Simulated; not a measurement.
# H2Al2Sr, PBE: a self-consistent calculation at fixed positions

Program: an electronic-structure code (development build), plane waves with its own PAW datasets. The cell is disordered. It was generated, and needn't be a real material.

## Input

Lengths are in Å, energies in eV and positions fractional. Keys for the starting density, mixing and convergence are left out.

```yaml
crystal:
  lattice:
    - [4.51699, 0.103542, 0.464386]
    - [0.121051, 4.70264, 0.069768]
    - [-0.23308, 0.066495, 4.208719]
  atoms:
    - { symbol: H, position: [0.510346, 0.561503, 0.531091] }
    - { symbol: H, position: [0.749942, 0.436724, 0.120007] }
    - { symbol: Al, position: [0.165086, 0.256907, 0.536793] }
    - { symbol: Al, position: [0.684349, 0.959556, 0.495911] }
    - { symbol: Sr, position: [0.220908, 0.748186, 0.026842] }
kpoints:
  mp_grid: { grid: [4, 4, 4], shift: [0.0, 0.0, 0.5] }
magnetization:
  spin_polarized: false
scf:
  occupations: { method: fermi_dirac }
  lower_state_search: "off"
hamiltonian:
  pseudopotentials: { kind: paw }
  xc: pbe
basis:
  ecutwfc: 420
```

## Result

- Free energy: -4649.0081 eV per cell, -929.8016 eV per atom (its zero depends on the PAW datasets)
- Energy extrapolated to zero smearing: -4648.9720 eV per cell
- Valence electrons: 18
- k-points at the start of the run: 32
- Spin: not polarised

Electrons near each atom are the smooth valence density's integral over a sphere (radii in Å: H 0.66, Al 1.40, Sr 1.40). The spheres may overlap, only waves up to 11 Å⁻¹ are summed, and the values aren't ionic charges.

| Atom | Electrons |
|---|---|
| H 1 | 0.58 |
| H 2 | 0.52 |
| Al 3 | 1.93 |
| Al 4 | 1.91 |
| Sr 5 | 8.13 |

Long-wave Fourier components of the smooth valence density, as its integral over the cell times exp(-iG·r), in electrons:

| h k l | d, Å | Re | Im |
|---|---|---|---|
| 0 1 0 | 4.697 | -0.27 | 5.74 |
| 1 0 0 | 4.532 | 0.51 | -5.64 |
| 0 0 1 | 4.209 | 3.57 | -1.21 |
| 1 1 0 | 3.343 | 5.03 | 0.14 |
| 1 -1 0 | 3.185 | -4.13 | -0.47 |
| 0 1 1 | 3.178 | 0.20 | 5.09 |
| 1 0 1 | 3.158 | 1.34 | -4.44 |
| 0 1 -1 | 3.094 | -1.19 | 4.27 |
| 1 0 -1 | 3.016 | 1.63 | -3.74 |
| 1 1 1 | 2.688 | 3.65 | -0.18 |
| 1 -1 1 | 2.557 | -5.04 | -0.53 |
| 1 1 -1 | 2.553 | 3.60 | 1.19 |
| 1 -1 -1 | 2.523 | -3.85 | -2.31 |
| 0 2 0 | 2.349 | -2.41 | -0.21 |

This state isn't known to be the ground state.
